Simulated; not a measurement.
# MnAuSb, PBE: a self-consistent calculation at fixed positions

Program: an electronic-structure code (development build), plane waves with its own PAW datasets. The cell is strained, with displaced atoms. It was generated, and needn't be a real material.

## Input

Lengths are in Å, energies in eV and positions fractional. Keys for the starting density, mixing and convergence are left out.

```yaml
crystal:
  lattice:
    - [-0.026473, 3.199294, 3.127837]
    - [3.185577, 0.018286, 3.083078]
    - [3.196117, 3.165075, 0.007746]
  atoms:
    - { symbol: Mn, position: [0.516549, 0.454502, 0.459099] }
    - { symbol: Au, position: [0.225088, 0.258098, 0.288574] }
    - { symbol: Sb, position: [0.036714, 0.009987, 0.934736] }
kpoints:
  mp_grid: { grid: [5, 5, 5], shift: [0.0, 0.0, 0.0] }
magnetization:
  spin_polarized: false
scf:
  occupations: { method: tetrahedron }
  lower_state_search: "off"
hamiltonian:
  pseudopotentials: { kind: paw }
  xc: pbe
basis:
  ecutwfc: 420
```

## Result

- Free energy: -23529.2109 eV per cell, -7843.0703 eV per atom (its zero depends on the PAW datasets)
- Valence electrons: 49
- k-points at the start of the run: 63
- Spin: not polarised

Electrons near each atom are the smooth valence density's integral over a sphere (radii in Å: Mn 1.40, Au 1.40, Sb 1.40). The spheres may overlap, only waves up to 11 Å⁻¹ are summed, and the values aren't ionic charges.

| Atom | Electrons |
|---|---|
| Mn 1 | 14.29 |
| Au 2 | 18.19 |
| Sb 3 | 13.25 |

Long-wave Fourier components of the smooth valence density, as its integral over the cell times exp(-iG·r), in electrons:

| h k l | d, Å | Re | Im |
|---|---|---|---|
| 1 0 0 | 3.688 | 0.58 | -14.6 |
| 1 1 1 | 3.647 | 1.54 | 9.62 |
| 0 0 1 | 3.635 | -5.07 | -12.0 |
| 0 1 0 | 3.618 | -1.56 | -17.3 |
| 0 1 1 | 3.204 | 6.19 | 12.4 |
| 1 0 1 | 3.173 | 7.51 | 4.36 |
| 1 1 0 | 3.101 | 7.14 | -1.94 |
| 1 -1 0 | 2.260 | 22.7 | -2.59 |
| 1 1 2 | 2.249 | 20.0 | 5.59 |
| 1 0 -1 | 2.241 | 20.9 | -3.63 |
| 2 1 1 | 2.236 | 22.9 | 2.19 |
| 1 2 1 | 2.215 | 20.8 | 4.34 |
| 0 1 -1 | 2.199 | 22.0 | -1.14 |
| 1 -1 -1 | 1.936 | -4.09 | 7.20 |

This state isn't known to be the ground state.
